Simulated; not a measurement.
# Mo2Br4, PBE: a self-consistent calculation at fixed positions

Program: an electronic-structure code (development build), plane waves with its own PAW datasets. The cell is a known structure type with other elements put in, then strained and with its atoms displaced. It was generated, and needn't be a real material.

## Input

Lengths are in Å, energies in eV and positions fractional. Keys for the starting density, mixing and convergence are left out.

```yaml
crystal:
  lattice:
    - [-0.049883, 3.53596, -0.023851]
    - [4.985306, -1.836509, -0.040302]
    - [-0.768683, 1.827948, -7.435153]
  atoms:
    - { symbol: Mo, position: [0.876314, 0.447902, 0.674141] }
    - { symbol: Mo, position: [0.090294, 0.562932, 0.224719] }
    - { symbol: Br, position: [0.188559, 0.227173, 0.963227] }
    - { symbol: Br, position: [0.715741, 0.738942, 0.05764] }
    - { symbol: Br, position: [0.612589, 0.783285, 0.597518] }
    - { symbol: Br, position: [0.509925, 0.1907, 0.354865] }
kpoints:
  mp_grid: { grid: [6, 4, 3], shift: [0.5, 0.0, 0.5] }
magnetization:
  spin_polarized: false
scf:
  occupations: { method: fermi_dirac }
  lower_state_search: "off"
hamiltonian:
  pseudopotentials: { kind: paw }
  xc: pbe
basis:
  ecutwfc: 420
```

## Result

- Free energy: -21040.2175 eV per cell, -3506.7029 eV per atom (its zero depends on the PAW datasets)
- Energy extrapolated to zero smearing: -21040.0894 eV per cell
- Valence electrons: 56
- k-points at the start of the run: 36
- Spin: not polarised

Electrons near each atom are the smooth valence density's integral over a sphere (radii in Å: Mo 1.40, Br 1.40). The spheres may overlap, only waves up to 11 Å⁻¹ are summed, and the values aren't ionic charges.

| Atom | Electrons |
|---|---|
| Mo 1 | 12.36 |
| Mo 2 | 12.88 |
| Br 3 | 6.22 |
| Br 4 | 6.50 |
| Br 5 | 6.18 |
| Br 6 | 6.18 |

Long-wave Fourier components of the smooth valence density, as its integral over the cell times exp(-iG·r), in electrons:

| h k l | d, Å | Re | Im |
|---|---|---|---|
| 0 0 1 | 7.430 | -0.87 | -3.31 |
| 0 1 0 | 4.940 | -17.3 | 0.93 |
| 0 1 -1 | 4.293 | -2.00 | 0.70 |
| 0 1 1 | 3.955 | 4.89 | 1.14 |
| 0 0 2 | 3.715 | -7.46 | -11.2 |
| 1 -1 1 | 3.305 | 8.57 | 5.72 |
| 1 -1 0 | 3.244 | -9.15 | -1.01 |
| 1 0 0 | 3.233 | 7.74 | 3.79 |
| 1 0 1 | 3.211 | -5.87 | -5.15 |
| 0 1 -2 | 3.105 | 3.73 | -9.66 |
| 0 1 2 | 2.850 | 17.1 | 8.18 |
| 1 -1 2 | 2.836 | 17.2 | 7.68 |
| 1 0 -1 | 2.768 | 9.57 | -4.08 |
| 1 0 2 | 2.725 | -1.57 | -4.85 |

This state isn't known to be the ground state.
